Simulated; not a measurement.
# Sb8Zn2Sr2, r2SCAN with spin-orbit coupling: a self-consistent calculation at fixed positions

Program: an electronic-structure code (development build), plane waves with its own PAW datasets. The cell is a known structure type with other elements put in, then strained and with its atoms displaced. It was generated, and needn't be a real material.

## Input

Lengths are in Å, energies in eV and positions fractional. Keys for the starting density, mixing and convergence are left out.

```yaml
crystal:
  lattice:
    - [0.025432, 6.591422, 0.001855]
    - [6.529591, 0.025432, -0.040181]
    - [3.320499, 3.306443, -7.069335]
  atoms:
    - { symbol: Sb, position: [0.209601, 0.331806, 0.839813] }
    - { symbol: Sb, position: [0.071458, 0.213297, 0.314784] }
    - { symbol: Sb, position: [0.930635, 0.836509, 0.837749] }
    - { symbol: Sb, position: [0.611643, 0.465526, 0.335796] }
    - { symbol: Sb, position: [0.537245, 0.909724, 0.662042] }
    - { symbol: Sb, position: [0.670848, 0.063719, 0.175665] }
    - { symbol: Sb, position: [0.807679, 0.431922, 0.660152] }
    - { symbol: Sb, position: [0.163224, 0.766217, 0.167014] }
    - { symbol: Zn, position: [0.999462, 0.014673, 0.998876] }
    - { symbol: Zn, position: [0.738675, 0.251595, 0.5033] }
    - { symbol: Sr, position: [0.497469, 0.498279, 0.006269] }
    - { symbol: Sr, position: [0.238832, 0.757933, 0.505478] }
kpoints:
  mp_grid: { grid: [3, 3, 3], shift: [0.0, 0.5, 0.0] }
magnetization:
  noncollinear: true
  spin_orbit: true
scf:
  occupations: { method: fermi_dirac }
hamiltonian:
  pseudopotentials: { kind: paw_fr }
  xc: r2scan
basis:
  ecutwfc: 500
```

## Result

- Free energy: -65644.5417 eV per cell, -5470.3785 eV per atom (its zero depends on the PAW datasets)
- Energy extrapolated to zero smearing: -65644.4231 eV per cell
- Valence electrons: 164
- k-points at the start of the run: 14
- Spin: spinor wavefunctions, with every site's spin moment under 0.01 μB

Electrons near each atom are the smooth valence density's integral over a sphere (radii in Å: Sb 1.40, Zn 1.40, Sr 1.40). The spheres may overlap, only waves up to 11 Å⁻¹ are summed, and the values aren't ionic charges.

| Atom | Electrons |
|---|---|
| Sb 1 | 13.37 |
| Sb 2 | 13.26 |
| Sb 3 | 13.22 |
| Sb 4 | 13.48 |
| Sb 5 | 13.27 |
| Sb 6 | 13.27 |
| Sb 7 | 13.23 |
| Sb 8 | 13.21 |
| Zn 9 | 12.76 |
| Zn 10 | 13.05 |
| Sr 11 | 8.32 |
| Sr 12 | 8.27 |

Long-wave Fourier components of the smooth valence density, as its integral over the cell times exp(-iG·r), in electrons:

| h k l | d, Å | Re | Im |
|---|---|---|---|
| 0 0 1 | 7.050 | 0.55 | -1.65 |
| 1 0 0 | 5.973 | 11.9 | 13.8 |
| 1 0 1 | 5.970 | 11.8 | -13.4 |
| 0 1 1 | 5.953 | 5.90 | 7.73 |
| 0 1 0 | 5.897 | 6.12 | -10.0 |
| 1 1 1 | 4.657 | 0.71 | -2.16 |
| 1 -1 0 | 4.621 | -2.31 | 1.18 |
| 1 1 2 | 3.900 | 31.9 | -0.89 |
| 1 -1 -1 | 3.881 | 34.3 | 0.31 |
| 1 1 0 | 3.871 | 28.2 | -0.93 |
| 1 -1 1 | 3.849 | 32.9 | 7.94 |
| 0 1 2 | 3.837 | 17.1 | -14.7 |
| 1 0 -1 | 3.828 | 17.9 | -18.4 |
| 1 0 2 | 3.825 | 11.7 | 16.0 |

This state isn't known to be the ground state.
